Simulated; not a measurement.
# Bi4Th2, r2SCAN with spin-orbit coupling: a self-consistent calculation at fixed positions

Program: an electronic-structure code (development build), plane waves with its own PAW datasets. The cell is a known structure type with other elements put in, then strained and with its atoms displaced. It was generated, and needn't be a real material.

## Input

Lengths are in Å, energies in eV and positions fractional. Keys for the starting density, mixing and convergence are left out.

```yaml
crystal:
  lattice:
    - [0.022315, 4.945155, 4.634995]
    - [4.684223, 0.280159, 4.377151]
    - [4.803572, 4.806661, 0.160809]
  atoms:
    - { symbol: Bi, position: [0.628531, 0.611005, 0.633055] }
    - { symbol: Bi, position: [0.121983, 0.616656, 0.638286] }
    - { symbol: Bi, position: [0.634608, 0.622969, 0.111326] }
    - { symbol: Bi, position: [0.625296, 0.138444, 0.652954] }
    - { symbol: Th, position: [0.998995, 0.997665, 0.991487] }
    - { symbol: Th, position: [0.2616, 0.26226, 0.227129] }
kpoints:
  mp_grid: { grid: [4, 4, 4], shift: [0.5, 0.5, 0.5] }
magnetization:
  noncollinear: true
  spin_orbit: true
scf:
  occupations: { method: fermi_dirac, width: 0.1165 }
hamiltonian:
  pseudopotentials: { kind: paw_fr }
  xc: r2scan
basis:
  ecutwfc: 500
```

## Result

- Free energy: -75935.6356 eV per cell, -12655.9393 eV per atom (its zero depends on the PAW datasets)
- Energy extrapolated to zero smearing: -75935.4908 eV per cell
- Valence electrons: 84
- k-points at the start of the run: 32
- Spin: spinor wavefunctions, with every site's spin moment under 0.01 μB

Electrons near each atom are the smooth valence density's integral over a sphere (radii in Å: Bi 1.40, Th 1.40). The spheres may overlap, only waves up to 11 Å⁻¹ are summed, and the values aren't ionic charges.

| Atom | Electrons |
|---|---|
| Bi 1 | 12.92 |
| Bi 2 | 12.90 |
| Bi 3 | 12.92 |
| Bi 4 | 12.95 |
| Th 5 | 8.38 |
| Th 6 | 8.38 |

Long-wave Fourier components of the smooth valence density, as the integral over the cell of the density times exp(-iG·r), in electrons:

| h k l | d, Å | Re | Im |
|---|---|---|---|
| 1 1 1 | 5.513 | -10.7 | -5.87 |
| 1 0 0 | 5.489 | -8.65 | 9.89 |
| 0 0 1 | 5.257 | -4.30 | 12.6 |
| 0 1 0 | 5.082 | -11.5 | 7.05 |
| 0 1 1 | 4.730 | 1.86 | -0.40 |
| 1 0 1 | 4.719 | -2.37 | 0.10 |
| 1 1 0 | 4.411 | 0.44 | 1.15 |
| 1 1 2 | 3.394 | 8.43 | -4.12 |
| 2 1 1 | 3.381 | 8.89 | -2.49 |
| 1 -1 0 | 3.289 | 8.63 | -2.01 |
| 1 0 -1 | 3.264 | 8.49 | 0.91 |
| 1 2 1 | 3.189 | 8.68 | 2.80 |
| 0 1 -1 | 3.084 | 7.39 | 1.02 |
| 2 1 2 | 2.925 | 17.0 | -12.5 |

This state isn't known to be the ground state.
